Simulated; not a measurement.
# SbSe, PBEsol: a self-consistent calculation at fixed positions

Program: an electronic-structure code (development build), plane waves with its own PAW datasets. The cell is a known structure type with other elements put in, at an estimated volume. It was generated, and needn't be a real material.

## Input

Lengths are in Å, energies in eV and positions fractional. Keys for the starting density, mixing and convergence are left out.

```yaml
crystal:
  lattice:
    - [0.0, 4.146001, 0.0]
    - [4.146001, 0.0, 0.0]
    - [2.073001, 2.073001, -3.361548]
  atoms:
    - { symbol: Sb, position: [0.0, 0.0, 0.0] }
    - { symbol: Se, position: [0.5, 0.5, 0.0] }
kpoints:
  mp_grid: { grid: [5, 5, 5], shift: [0.0, 0.0, 0.0] }
magnetization:
  spin_polarized: false
scf:
  occupations: { method: gaussian, width: 0.1504 }
  lower_state_search: "off"
hamiltonian:
  pseudopotentials: { kind: paw }
  xc: pbesol
basis:
  ecutwfc: 420
```

## Result

- Free energy: -11832.1088 eV per cell, -5916.0544 eV per atom (its zero depends on the PAW datasets)
- Energy extrapolated to zero smearing: -11832.0911 eV per cell
- Valence electrons: 31
- k-points at the start of the run: 18
- Spin: not polarised

Electrons near each atom are the smooth valence density's integral over a sphere (radii in Å: Sb 1.40, Se 1.40). The spheres may overlap, only waves up to 11 Å⁻¹ are summed, and the values aren't ionic charges.

| Atom | Electrons |
|---|---|
| Sb 1 | 12.84 |
| Se 2 | 14.82 |

Long-wave Fourier components of the smooth valence density, as its integral over the cell times exp(-iG·r), in electrons:

| h k l | d, Å | Re | Im |
|---|---|---|---|
| 0 1 0 | 3.529 | -1.99 | 0.00 |
| 0 1 1 | 3.529 | -1.99 | 0.00 |
| 1 0 0 | 3.529 | -1.99 | 0.00 |
| 1 0 1 | 3.529 | -1.99 | 0.00 |
| 0 0 1 | 3.361 | 21.1 | 0.00 |
| 1 1 1 | 2.932 | 19.3 | 0.00 |
| 1 -1 0 | 2.932 | 19.3 | 0.00 |
| 1 -1 1 | 2.209 | 15.1 | 0.00 |
| 1 -1 -1 | 2.209 | 15.1 | 0.00 |
| 1 1 0 | 2.209 | 15.1 | 0.00 |
| 1 1 2 | 2.209 | 15.1 | 0.00 |
| 0 2 1 | 2.073 | 14.2 | 0.00 |
| 2 0 1 | 2.073 | 14.2 | 0.00 |
| 0 1 2 | 1.972 | -1.88 | 0.00 |

This state isn't known to be the ground state.
